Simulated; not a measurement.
# Cd4Pd4Ag2Ti2, r2SCAN: a self-consistent calculation at fixed positions

Program: an electronic-structure code (development build), plane waves with its own PAW datasets. The cell is a stack of two films. It was generated, and needn't be a real material.

## Input

Lengths are in Å, energies in eV and positions fractional. Keys for the starting density, mixing and convergence are left out.

```yaml
crystal:
  lattice:
    - [4.401289, 0.038905, 0.006912]
    - [0.026714, 2.91074, 0.014226]
    - [0.026878, 0.080557, 16.799242]
  atoms:
    - { symbol: Cd, position: [0.650127, 0.340422, 0.024596] }
    - { symbol: Cd, position: [0.642261, 0.245857, 0.188069] }
    - { symbol: Cd, position: [0.687505, 0.299778, 0.342513] }
    - { symbol: Cd, position: [0.633356, 0.313347, 0.511156] }
    - { symbol: Pd, position: [0.086514, 0.830541, 0.127639] }
    - { symbol: Pd, position: [0.101351, 0.796569, 0.27021] }
    - { symbol: Pd, position: [0.120176, 0.798687, 0.429504] }
    - { symbol: Pd, position: [0.118075, 0.776539, 0.577009] }
    - { symbol: Ag, position: [0.846964, 0.108283, 0.730185] }
    - { symbol: Ag, position: [0.105727, 0.06163, 0.903255] }
    - { symbol: Ti, position: [0.302584, 0.509658, 0.728579] }
    - { symbol: Ti, position: [0.643718, 0.500848, 0.873254] }
kpoints:
  mp_grid: { grid: [4, 6, 1], shift: [0.0, 0.5, 0.5] }
magnetization:
  spin_polarized: false
scf:
  occupations: { method: fermi_dirac }
  lower_state_search: "off"
hamiltonian:
  pseudopotentials: { kind: paw }
  xc: r2scan
basis:
  ecutwfc: 500
```

## Result

- Free energy: -81230.2242 eV per cell, -6769.1853 eV per atom (its zero depends on the PAW datasets)
- Energy extrapolated to zero smearing: -81230.0820 eV per cell
- Valence electrons: 214
- k-points at the start of the run: 12
- Spin: not polarised

Electrons near each atom are the smooth valence density's integral over a sphere (radii in Å: Cd 1.40, Pd 1.40, Ag 1.40, Ti 1.40). The spheres may overlap, only waves up to 11 Å⁻¹ are summed, and the values aren't ionic charges.

| Atom | Electrons |
|---|---|
| Cd 1 | 18.83 |
| Cd 2 | 19.00 |
| Cd 3 | 18.94 |
| Cd 4 | 18.82 |
| Pd 5 | 17.43 |
| Pd 6 | 17.51 |
| Pd 7 | 17.37 |
| Pd 8 | 17.32 |
| Ag 9 | 18.38 |
| Ag 10 | 18.27 |
| Ti 11 | 10.93 |
| Ti 12 | 10.98 |

Long-wave Fourier components of the smooth valence density, as its integral over the cell times exp(-iG·r), in electrons:

| h k l | d, Å | Re | Im |
|---|---|---|---|
| 0 0 1 | 16.799 | -5.48 | -16.7 |
| 0 0 2 | 8.399 | -2.99 | 2.72 |
| 0 0 3 | 5.599 | -13.3 | 2.36 |
| 1 0 0 | 4.401 | 21.1 | 18.8 |
| 1 0 1 | 4.260 | 2.48 | 11.7 |
| 1 0 -1 | 4.254 | -13.6 | 3.94 |
| 0 0 4 | 4.200 | 8.54 | 6.65 |
| 1 0 2 | 3.903 | -12.2 | -0.99 |
| 1 0 -2 | 3.893 | -7.87 | -1.21 |
| 1 0 3 | 3.465 | 11.0 | 10.6 |
| 1 0 -3 | 3.455 | -11.1 | 2.82 |
| 0 0 5 | 3.360 | -23.3 | 24.7 |
| 1 0 4 | 3.043 | -8.07 | 25.9 |
| 1 0 -4 | 3.034 | -26.2 | 10.1 |

This state isn't known to be the ground state.
